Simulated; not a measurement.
# Fe8P4O20N, r2SCAN +U: a self-consistent calculation at fixed positions

Program: an electronic-structure code (development build), plane waves with its own PAW datasets. The cell is a crystal's, with a point defect. It was generated, and needn't be a real material.

## Input

Lengths are in Å, energies in eV and positions fractional. Keys for the starting density, mixing and convergence are left out.

```yaml
crystal:
  lattice:
    - [-2.691052, 7.941238, 6.080562]
    - [5.233823, -0.030012, -0.024921]
    - [2.631028, 2.794678, -6.2957]
  atoms:
    - { symbol: Fe, position: [0.253382, 0.481883, 0.262497] }
    - { symbol: Fe, position: [0.753298, 0.49874, 0.755762] }
    - { symbol: Fe, position: [0.251841, 0.016247, 0.747734] }
    - { symbol: Fe, position: [0.74899, 0.00478, 0.255481] }
    - { symbol: Fe, position: [0.00341, 0.497915, 0.002233] }
    - { symbol: Fe, position: [0.497279, 0.513619, 0.491503] }
    - { symbol: Fe, position: [0.255268, 0.508643, 0.74827] }
    - { symbol: Fe, position: [0.747561, 0.495607, 0.25047] }
    - { symbol: P, position: [0.436094, 0.121351, 0.196209] }
    - { symbol: P, position: [0.93075, 0.119061, 0.689445] }
    - { symbol: P, position: [0.064731, 0.88162, 0.315615] }
    - { symbol: P, position: [0.560761, 0.876234, 0.809197] }
    - { symbol: O, position: [0.150068, 0.807248, 0.527798] }
    - { symbol: O, position: [0.640455, 0.794472, 0.042853] }
    - { symbol: O, position: [0.400929, 0.821681, 0.285591] }
    - { symbol: O, position: [0.904625, 0.826371, 0.796712] }
    - { symbol: O, position: [0.404685, 0.82081, 0.788809] }
    - { symbol: O, position: [0.91697, 0.81332, 0.287002] }
    - { symbol: O, position: [0.408519, 0.299897, 0.287748] }
    - { symbol: O, position: [0.90703, 0.296963, 0.797189] }
    - { symbol: O, position: [0.356104, 0.20899, 0.966061] }
    - { symbol: O, position: [0.855776, 0.201843, 0.458444] }
    - { symbol: O, position: [0.099238, 0.701769, 0.213263] }
    - { symbol: O, position: [0.590209, 0.706445, 0.705484] }
    - { symbol: O, position: [0.091164, 0.212438, 0.692777] }
    - { symbol: O, position: [0.587472, 0.200404, 0.211271] }
    - { symbol: O, position: [0.094577, 0.190543, 0.205727] }
    - { symbol: O, position: [0.591837, 0.1708, 0.720094] }
    - { symbol: O, position: [0.31606, 0.387386, 0.566959] }
    - { symbol: O, position: [0.811431, 0.368237, 0.064678] }
    - { symbol: O, position: [0.184909, 0.612125, 0.939894] }
    - { symbol: O, position: [0.689146, 0.623849, 0.440715] }
    - { symbol: "N", position: [0.958748, 0.686419, 0.584403] }
kpoints:
  mp_grid: { grid: [2, 4, 3], shift: [0.5, 0.5, 0.5] }
magnetization:
  spin_polarized: false
scf:
  occupations: { method: methfessel_paxton, width: 0.0314 }
  lower_state_search: "off"
hamiltonian:
  pseudopotentials: { kind: paw }
  xc: r2scan
  hubbard:
    projectors: all-electron-ortho-atomic
    sites: [{ species: Fe, l: d, u_eff: 2.0 }]
basis:
  ecutwfc: 500
```

## Result

- Free energy: -50660.0639 eV per cell, -1535.1535 eV per atom (its zero depends on the PAW datasets)
- Energy extrapolated to zero smearing: -50660.0647 eV per cell
- Valence electrons: 273
- k-points at the start of the run: 12
- Spin: not polarised

Electrons near each atom are the smooth valence density's integral over a sphere (radii in Å: Fe 1.40, P 1.39, O 0.95, N 1.02). The spheres may overlap, only waves up to 11 Å⁻¹ are summed, and the values aren't ionic charges.

| Atom | Electrons |
|---|---|
| Fe 1 | 15.87 |
| Fe 2 | 15.72 |
| Fe 3 | 15.79 |
| Fe 4 | 15.82 |
| Fe 5 | 15.97 |
| Fe 6 | 15.85 |
| Fe 7 | 16.01 |
| Fe 8 | 15.90 |
| P 9 | 10.56 |
| P 10 | 9.72 |
| P 11 | 10.40 |
| P 12 | 10.17 |
| O 13 | 5.92 |
| O 14 | 5.85 |
| O 15 | 6.05 |
| O 16 | 6.04 |
| O 17 | 5.98 |
| O 18 | 6.00 |
| O 19 | 6.05 |
| O 20 | 5.96 |
| O 21 | 5.87 |
| O 22 | 5.89 |
| O 23 | 5.92 |
| O 24 | 5.98 |
| O 25 | 5.90 |
| O 26 | 6.01 |
| O 27 | 5.99 |
| O 28 | 6.05 |
| O 29 | 5.70 |
| O 30 | 5.66 |
| O 31 | 5.64 |
| O 32 | 5.65 |
| N 33 | 4.23 |

Eigenvalues of the Hubbard occupation matrices (for one spin):

- Fe 1 3d: 0.16 0.20 0.87 0.98 0.99
- Fe 2 3d: 0.15 0.21 0.89 0.98 0.99
- Fe 3 3d: 0.16 0.23 0.83 0.98 0.99
- Fe 4 3d: 0.15 0.24 0.81 0.99 0.99
- Fe 5 3d: 0.14 0.23 0.90 0.95 0.98
- Fe 6 3d: 0.14 0.23 0.85 0.98 0.99
- Fe 7 3d: 0.17 0.25 0.79 0.98 0.98
- Fe 8 3d: 0.16 0.23 0.82 0.99 0.99

Long-wave Fourier components of the smooth valence density, as its integral over the cell times exp(-iG·r), in electrons:

| h k l | d, Å | Re | Im |
|---|---|---|---|
| 1 0 0 | 9.712 | 3.05 | -0.36 |
| 0 0 1 | 6.697 | -5.24 | 0.32 |
| 1 0 -1 | 6.226 | -3.01 | -1.53 |
| 1 0 1 | 5.000 | 40.5 | 3.16 |
| 2 0 0 | 4.856 | -37.5 | 3.99 |
| 1 -1 -1 | 4.841 | -43.2 | 2.29 |
| 0 1 0 | 4.808 | -46.4 | 0.59 |
| 1 -1 0 | 4.650 | 0.08 | -0.79 |
| 0 1 1 | 4.624 | -2.36 | -4.95 |
| 2 0 -1 | 4.449 | 2.37 | -2.95 |
| 2 -1 -1 | 4.091 | -1.92 | 3.43 |
| 1 1 0 | 4.033 | -3.19 | 2.43 |
| 2 -1 0 | 3.768 | 0.77 | -6.52 |
| 1 1 1 | 3.724 | -0.19 | -5.78 |

This state isn't known to be the ground state.
